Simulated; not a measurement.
# Mn2Br6Cs2, PBE: a self-consistent calculation at fixed positions

Program: an electronic-structure code (development build), plane waves with its own PAW datasets. The cell matches entry 1532232 of the Crystallography Open Database, at 0.971 times its volume per atom.

## Input

Lengths are in Å, energies in eV and positions fractional. Keys for the starting density, mixing and convergence are left out.

```yaml
crystal:
  lattice:
    - [3.772218, 6.533672, 0.0]
    - [-3.772218, 6.533672, 0.0]
    - [0.0, 0.0, 6.456049]
  atoms:
    - { symbol: Mn, position: [0.0, 0.0, 0.0] }
    - { symbol: Mn, position: [0.0, 0.0, 0.5] }
    - { symbol: Br, position: [0.153, 0.153, 0.25] }
    - { symbol: Br, position: [0.847, 0.306, 0.75] }
    - { symbol: Br, position: [0.694, 0.153, 0.25] }
    - { symbol: Br, position: [0.847, 0.847, 0.75] }
    - { symbol: Br, position: [0.153, 0.694, 0.25] }
    - { symbol: Br, position: [0.306, 0.847, 0.75] }
    - { symbol: Cs, position: [0.3333, 0.3334, 0.75] }
    - { symbol: Cs, position: [0.6666, 0.6667, 0.25] }
kpoints:
  mp_grid: { grid: [3, 3, 3], shift: [0.0, 0.0, 0.5] }
magnetization:
  spin_polarized: false
scf:
  occupations: { method: fermi_dirac }
  lower_state_search: "off"
hamiltonian:
  pseudopotentials: { kind: paw }
  xc: pbe
basis:
  ecutwfc: 420
```

## Result

- Free energy: -35846.5284 eV per cell, -3584.6528 eV per atom (its zero depends on the PAW datasets)
- Energy extrapolated to zero smearing: -35846.3527 eV per cell
- Valence electrons: 90
- k-points at the start of the run: 8
- Spin: not polarised

Electrons near each atom are the smooth valence density's integral over a sphere (radii in Å: Mn 1.40, Br 1.40, Cs 1.40). The spheres may overlap, only waves up to 11 Å⁻¹ are summed, and the values aren't ionic charges.

| Atom | Electrons |
|---|---|
| Mn 1 | 14.30 |
| Mn 2 | 14.30 |
| Br 3 | 6.10 |
| Br 4 | 6.10 |
| Br 5 | 6.10 |
| Br 6 | 6.10 |
| Br 7 | 6.10 |
| Br 8 | 6.10 |
| Cs 9 | 6.68 |
| Cs 10 | 6.68 |

Long-wave Fourier components of the smooth valence density, as its integral over the cell times exp(-iG·r), in electrons:

| h k l | d, Å | Re | Im |
|---|---|---|---|
| 0 1 0 | 6.534 | 29.9 | 0.00 |
| 1 0 0 | 6.534 | 29.9 | 0.00 |
| 1 1 0 | 6.534 | 29.9 | 0.00 |
| 0 1 1 | 4.592 | 2.53 | 0.00 |
| 0 1 -1 | 4.592 | -2.53 | 0.00 |
| 1 0 1 | 4.592 | 2.53 | 0.00 |
| 1 0 -1 | 4.592 | -2.53 | 0.00 |
| 1 1 1 | 4.592 | -2.53 | 0.00 |
| 1 1 -1 | 4.592 | 2.53 | 0.00 |
| 1 -1 0 | 3.772 | 24.3 | 0.01 |
| 1 2 0 | 3.772 | 24.3 | 0.00 |
| 2 1 0 | 3.772 | 24.3 | 0.00 |
| 0 2 0 | 3.267 | 8.66 | 0.00 |
| 2 0 0 | 3.267 | 8.66 | 0.00 |

This state isn't known to be the ground state.
